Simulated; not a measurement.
# Mn3ZnN, r2SCAN50: a self-consistent calculation at fixed positions

Program: an electronic-structure code (development build), plane waves with its own PAW datasets. The cell is strained, with displaced atoms. It was generated, and needn't be a real material.

## Input

Lengths are in Å, energies in eV and positions fractional. Keys for the starting density, mixing and convergence are left out.

```yaml
crystal:
  lattice:
    - [3.851262, 0.019698, -0.002755]
    - [0.019698, 3.877551, -0.023206]
    - [-0.002755, -0.023206, 3.863402]
  atoms:
    - { symbol: Mn, position: [0.990463, 0.496719, 0.515929], spin: 4.5 }
    - { symbol: Mn, position: [0.485813, 0.974031, 0.485988], spin: -4.5 }
    - { symbol: Mn, position: [0.49655, 0.474793, 3.4e-05], spin: 4.5 }
    - { symbol: Zn, position: [0.010334, 0.011638, 0.00058] }
    - { symbol: "N", position: [0.519977, 0.510654, 0.49678] }
kpoints:
  mp_grid: { grid: [5, 5, 5], shift: [0, 0, 0] }
magnetization:
  spin_polarized: true
scf:
  occupations: { method: fermi_dirac }
hamiltonian:
  pseudopotentials: { kind: paw }
  xc: r2scan50
basis:
  ecutwfc: 500
```

## Result

- Free energy: -15411.6444 eV per cell, -3082.3289 eV per atom (its zero depends on the PAW datasets)
- Energy extrapolated to zero smearing: -15411.6431 eV per cell
- Valence electrons: 62
- k-points at the start of the run: 63
- Spin: collinear
- Total spin moment of the cell: about 3.5 μB

Electrons near each atom are the smooth valence density's integral over a sphere (radii in Å: Mn 1.40, Zn 1.40, N 1.02). The spheres may overlap, only waves up to 11 Å⁻¹ are summed, and the values aren't ionic charges. The spin moments are the program's own, from other spheres that don't overlap.

| Atom | Electrons | Spin moment, μB |
|---|---|---|
| Mn 1 | 15.03 | 3.47 |
| Mn 2 | 15.02 | -3.52 |
| Mn 3 | 14.93 | 3.64 |
| Zn 4 | 11.67 | -0.14 |
| N 5 | 5.45 | -0.06 |

Long-wave Fourier components of the smooth valence density, as its integral over the cell times exp(-iG·r), in electrons:

| h k l | d, Å | Re | Im |
|---|---|---|---|
| 0 1 0 | 3.877 | -6.17 | -0.61 |
| 0 0 1 | 3.863 | -6.05 | 0.02 |
| 1 0 0 | 3.851 | -6.11 | -0.72 |
| 0 1 -1 | 2.753 | 1.54 | -1.97 |
| 1 1 0 | 2.746 | 1.53 | -3.26 |
| 1 0 -1 | 2.729 | 1.53 | -2.75 |
| 1 0 1 | 2.726 | 1.26 | 1.00 |
| 0 1 1 | 2.720 | 1.84 | -5.51 |
| 1 -1 0 | 2.719 | 1.40 | -1.12 |
| 1 1 -1 | 2.248 | 29.2 | 4.00 |
| 1 -1 1 | 2.231 | 29.3 | -1.40 |
| 1 1 1 | 2.228 | 28.7 | 3.56 |
| 1 -1 -1 | 2.216 | 29.0 | -1.03 |
| 0 2 0 | 1.939 | 29.3 | 3.73 |

This state isn't known to be the ground state.
